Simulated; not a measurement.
# Sm2O12Ba4Re2, PBE: a self-consistent calculation at fixed positions

Program: an electronic-structure code (development build), plane waves with its own PAW datasets. The cell is disordered. It was generated, and needn't be a real material.

## Input

Lengths are in Å, energies in eV and positions fractional. Keys for the starting density, mixing and convergence are left out.

```yaml
crystal:
  lattice:
    - [6.938013, 0.645231, 0.740894]
    - [-0.844535, 7.095747, -1.210141]
    - [-1.940785, 0.54059, 6.616439]
  atoms:
    - { symbol: Sm, position: [0.609144, 0.571681, 0.770161] }
    - { symbol: Sm, position: [0.190546, 0.009128, 0.83075] }
    - { symbol: O, position: [0.495785, 0.903432, 0.715489] }
    - { symbol: O, position: [0.134329, 0.710315, 0.45097] }
    - { symbol: O, position: [0.790193, 0.506682, 0.44803] }
    - { symbol: O, position: [0.09674, 0.670581, 0.901748] }
    - { symbol: O, position: [0.773009, 0.405751, 0.215193] }
    - { symbol: O, position: [0.35918, 0.303991, 0.749882] }
    - { symbol: O, position: [0.909179, 0.636262, 0.031253] }
    - { symbol: O, position: [0.116957, 0.442993, 0.823249] }
    - { symbol: O, position: [0.338583, 0.724978, 0.992392] }
    - { symbol: O, position: [0.013637, 0.928367, 0.145027] }
    - { symbol: O, position: [0.304822, 0.891189, 0.520107] }
    - { symbol: O, position: [0.012545, 0.428672, 0.085869] }
    - { symbol: Ba, position: [0.391754, 0.392957, 0.127617] }
    - { symbol: Ba, position: [0.808832, 0.866997, 0.484592] }
    - { symbol: Ba, position: [0.073288, 0.284671, 0.447099] }
    - { symbol: Ba, position: [0.75095, 0.13025, 0.948407] }
    - { symbol: Re, position: [0.450467, 0.966973, 0.202068] }
    - { symbol: Re, position: [0.5337, 0.206566, 0.525691] }
kpoints:
  mp_grid: { grid: [3, 3, 3], shift: [0.5, 0.0, 0.0] }
magnetization:
  spin_polarized: false
scf:
  occupations: { method: fermi_dirac }
  lower_state_search: "off"
hamiltonian:
  pseudopotentials: { kind: paw }
  xc: pbe
basis:
  ecutwfc: 420
```

## Result

- Free energy: -68798.8642 eV per cell, -3439.9432 eV per atom (its zero depends on the PAW datasets)
- Energy extrapolated to zero smearing: -68797.8976 eV per cell
- Valence electrons: 174
- k-points at the start of the run: 14
- Spin: not polarised

Electrons near each atom are the smooth valence density's integral over a sphere (radii in Å: Sm 1.40, O 0.95, Ba 1.40, Re 1.40). The spheres may overlap, only waves up to 11 Å⁻¹ are summed, and the values aren't ionic charges.

| Atom | Electrons |
|---|---|
| Sm 1 | 13.65 |
| Sm 2 | 13.74 |
| O 3 | 5.51 |
| O 4 | 5.38 |
| O 5 | 5.44 |
| O 6 | 5.36 |
| O 7 | 5.44 |
| O 8 | 5.58 |
| O 9 | 5.34 |
| O 10 | 5.39 |
| O 11 | 5.51 |
| O 12 | 5.39 |
| O 13 | 5.38 |
| O 14 | 5.41 |
| Ba 15 | 7.51 |
| Ba 16 | 7.48 |
| Ba 17 | 7.44 |
| Ba 18 | 7.50 |
| Re 19 | 13.35 |
| Re 20 | 13.39 |

Long-wave Fourier components of the smooth valence density, as its integral over the cell times exp(-iG·r), in electrons:

| h k l | d, Å | Re | Im |
|---|---|---|---|
| 0 1 0 | 7.228 | 3.67 | -0.65 |
| 1 0 0 | 6.896 | -10.5 | -11.5 |
| 0 0 1 | 6.805 | 7.33 | 11.4 |
| 1 0 -1 | 5.323 | 1.96 | -1.39 |
| 1 -1 0 | 5.125 | -16.7 | -25.7 |
| 0 1 -1 | 5.106 | -3.79 | 11.1 |
| 1 1 0 | 4.864 | -8.97 | -7.44 |
| 0 1 1 | 4.816 | -9.33 | 4.90 |
| 1 0 1 | 4.474 | 20.2 | -17.4 |
| 1 1 -1 | 4.298 | 1.08 | -8.80 |
| 1 -1 -1 | 4.275 | -2.48 | -9.52 |
| 1 -1 1 | 3.934 | -0.16 | 24.5 |
| 1 1 1 | 3.687 | 9.32 | 0.70 |
| 0 2 0 | 3.614 | 16.2 | 10.7 |

This state isn't known to be the ground state.
